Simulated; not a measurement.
# Ba4Ge2Ga2N2, a composed functional: a self-consistent calculation at fixed positions

Program: an electronic-structure code (development build), plane waves with its own PAW datasets. The cell is strained, with displaced atoms. It was generated, and needn't be a real material.

## Input

Lengths are in Å, energies in eV and positions fractional. Keys for the starting density, mixing and convergence are left out.

```yaml
crystal:
  lattice:
    - [7.37197, -0.004285, 0.08372]
    - [-0.002488, 4.189466, 0.03331]
    - [-2.961663, 0.071514, 8.724028]
  atoms:
    - { symbol: Ba, position: [0.821681, 0.22646, 0.078004] }
    - { symbol: Ba, position: [0.219608, 0.722702, 0.995418] }
    - { symbol: Ba, position: [0.805725, 0.215756, 0.601597] }
    - { symbol: Ba, position: [0.173847, 0.734034, 0.378979] }
    - { symbol: Ge, position: [0.342661, 0.218411, 0.72185] }
    - { symbol: Ge, position: [0.653826, 0.726708, 0.302268] }
    - { symbol: Ga, position: [0.461063, 0.245608, 0.232925] }
    - { symbol: Ga, position: [0.552005, 0.781255, 0.75916] }
    - { symbol: "N", position: [0.172123, 0.229468, 0.164453] }
    - { symbol: "N", position: [0.824758, 0.753154, 0.825383] }
kpoints:
  mp_grid: { grid: [3, 4, 2], shift: [0.5, 0.5, 0.0] }
magnetization:
  spin_polarized: false
scf:
  occupations: { method: methfessel_paxton, width: 0.1805 }
  lower_state_search: "off"
hamiltonian:
  pseudopotentials: { kind: paw }
  xc: { exchange: rpw86, correlation: lda }
basis:
  ecutwfc: 420
```

## Result

- Free energy: -41494.0669 eV per cell, -4149.4067 eV per atom (its zero depends on the PAW datasets)
- Energy extrapolated to zero smearing: -41494.0708 eV per cell
- Valence electrons: 104
- k-points at the start of the run: 12
- Spin: not polarised

Electrons near each atom are the smooth valence density's integral over a sphere (radii in Å: Ba 1.40, Ge 1.40, Ga 1.40, N 1.02). The spheres may overlap, only waves up to 11 Å⁻¹ are summed, and the values aren't ionic charges.

| Atom | Electrons |
|---|---|
| Ba 1 | 7.43 |
| Ba 2 | 7.47 |
| Ba 3 | 7.38 |
| Ba 4 | 7.39 |
| Ge 5 | 12.95 |
| Ge 6 | 13.09 |
| Ga 7 | 12.30 |
| Ga 8 | 12.34 |
| N 9 | 4.84 |
| N 10 | 4.72 |

Long-wave Fourier components of the smooth valence density, as its integral over the cell times exp(-iG·r), in electrons:

| h k l | d, Å | Re | Im |
|---|---|---|---|
| 0 0 1 | 8.756 | 3.23 | -3.75 |
| 1 0 0 | 7.008 | -21.9 | 0.57 |
| 1 0 -1 | 6.554 | 2.63 | -1.94 |
| 1 0 1 | 4.793 | 5.14 | -5.30 |
| 0 0 2 | 4.378 | -35.1 | -2.54 |
| 1 0 -2 | 4.373 | 34.5 | 0.96 |
| 0 1 0 | 4.189 | 4.09 | 0.00 |
| 0 1 1 | 3.803 | -2.58 | 4.11 |
| 0 1 -1 | 3.756 | 2.44 | -7.08 |
| 2 0 -1 | 3.670 | 16.5 | 3.87 |
| 1 1 0 | 3.602 | -15.4 | -0.71 |
| 1 -1 0 | 3.589 | 11.7 | 0.22 |
| 1 -1 -1 | 3.543 | 3.70 | 0.96 |
| 1 1 -1 | 3.517 | -2.63 | 7.70 |

This state isn't known to be the ground state.
